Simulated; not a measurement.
# CdN2Br2, PBE: a self-consistent calculation at fixed positions

Program: an electronic-structure code (development build), plane waves with its own PAW datasets. The cell is disordered. It was generated, and needn't be a real material.

## Input

Lengths are in Å, energies in eV and positions fractional. Keys for the starting density, mixing and convergence are left out.

```yaml
crystal:
  lattice:
    - [5.087006, -0.028783, 0.256538]
    - [0.670188, 5.797547, -0.63479]
    - [-1.035045, 0.154894, 5.706325]
  atoms:
    - { symbol: Cd, position: [0.930203, 0.419797, 0.046039] }
    - { symbol: "N", position: [0.360403, 0.064689, 0.699223] }
    - { symbol: "N", position: [0.290002, 0.931891, 0.112361] }
    - { symbol: Br, position: [0.488941, 0.503179, 0.504634] }
    - { symbol: Br, position: [0.830482, 0.960645, 0.411299] }
kpoints:
  mp_grid: { grid: [4, 3, 3], shift: [0.0, 0.0, 0.5] }
magnetization:
  spin_polarized: false
scf:
  occupations: { method: fermi_dirac }
  lower_state_search: "off"
hamiltonian:
  pseudopotentials: { kind: paw }
  xc: pbe
basis:
  ecutwfc: 420
```

## Result

- Free energy: -14575.8110 eV per cell, -2915.1622 eV per atom (its zero depends on the PAW datasets)
- Energy extrapolated to zero smearing: -14575.6878 eV per cell
- Valence electrons: 44
- k-points at the start of the run: 19
- Spin: not polarised

Electrons near each atom are the smooth valence density's integral over a sphere (radii in Å: Cd 1.40, N 1.02, Br 1.40). The spheres may overlap, only waves up to 11 Å⁻¹ are summed, and the values aren't ionic charges.

| Atom | Electrons |
|---|---|
| Cd 1 | 18.30 |
| N 2 | 4.00 |
| N 3 | 4.03 |
| Br 4 | 5.80 |
| Br 5 | 5.72 |

Long-wave Fourier components of the smooth valence density, as its integral over the cell times exp(-iG·r), in electrons:

| h k l | d, Å | Re | Im |
|---|---|---|---|
| 0 1 0 | 5.817 | -7.35 | -6.89 |
| 0 0 1 | 5.731 | 8.54 | -6.37 |
| 1 0 0 | 5.030 | 8.82 | 3.76 |
| 0 1 -1 | 4.275 | -11.8 | -9.33 |
| 1 0 -1 | 4.027 | 11.8 | 8.52 |
| 1 1 0 | 3.989 | -6.61 | -13.9 |
| 0 1 1 | 3.913 | -9.73 | -3.66 |
| 1 -1 0 | 3.644 | -11.9 | -2.32 |
| 1 0 1 | 3.574 | 18.9 | -4.76 |
| 1 1 -1 | 3.542 | -8.97 | -15.4 |
| 1 -1 -1 | 3.119 | -21.8 | -5.53 |
| 1 1 1 | 3.059 | -12.2 | -16.1 |
| 1 -1 1 | 3.032 | -16.0 | 1.30 |
| 0 2 0 | 2.908 | 16.0 | 12.3 |

This state isn't known to be the ground state.
